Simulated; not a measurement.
# LaSe, PBE: a self-consistent calculation at fixed positions

Program: an electronic-structure code (development build), plane waves with its own PAW datasets. The cell is a known structure type with other elements put in, then strained and with its atoms displaced. It was generated, and needn't be a real material.

## Input

Lengths are in Å, energies in eV and positions fractional. Keys for the starting density, mixing and convergence are left out.

```yaml
crystal:
  lattice:
    - [0.070542, 3.204226, 3.198964]
    - [3.247482, 0.064595, 3.204911]
    - [3.179642, 3.142333, 0.132435]
  atoms:
    - { symbol: La, position: [0.961636, 0.996338, 0.007622] }
    - { symbol: Se, position: [0.52533, 0.492321, 0.504219] }
kpoints:
  mp_grid: { grid: [5, 5, 5], shift: [0.5, 0.0, 0.0] }
magnetization:
  spin_polarized: false
scf:
  occupations: { method: cold, width: 0.1267 }
  lower_state_search: "off"
hamiltonian:
  pseudopotentials: { kind: paw }
  xc: pbe
basis:
  ecutwfc: 420
```

## Result

- Free energy: -11722.9048 eV per cell, -5861.4524 eV per atom (its zero depends on the PAW datasets)
- Energy extrapolated to zero smearing: -11722.9050 eV per cell
- Valence electrons: 27
- k-points at the start of the run: 63
- Spin: not polarised

Electrons near each atom are the smooth valence density's integral over a sphere (radii in Å: La 1.40, Se 1.40). The spheres may overlap, only waves up to 11 Å⁻¹ are summed, and the values aren't ionic charges.

| Atom | Electrons |
|---|---|
| La 1 | 8.17 |
| Se 2 | 15.08 |

Long-wave Fourier components of the smooth valence density, as its integral over the cell times exp(-iG·r), in electrons:

| h k l | d, Å | Re | Im |
|---|---|---|---|
| 1 1 1 | 3.742 | -6.92 | 2.90 |
| 0 1 0 | 3.640 | -6.92 | -0.47 |
| 1 0 0 | 3.633 | -6.91 | 3.22 |
| 0 0 1 | 3.537 | -6.94 | 0.07 |
| 0 1 1 | 3.176 | 15.7 | 0.14 |
| 1 0 1 | 3.139 | 15.2 | -1.25 |
| 1 1 0 | 3.132 | 15.2 | -0.12 |
| 1 2 1 | 2.280 | 10.9 | -0.27 |
| 2 1 1 | 2.263 | 10.3 | -1.62 |
| 1 -1 0 | 2.233 | 10.5 | -1.34 |
| 1 1 2 | 2.232 | 10.6 | -1.07 |
| 1 0 -1 | 2.183 | 10.2 | -0.57 |
| 0 1 -1 | 2.174 | 10.3 | 0.76 |
| 1 2 2 | 1.941 | -6.16 | 1.14 |

This state isn't known to be the ground state.
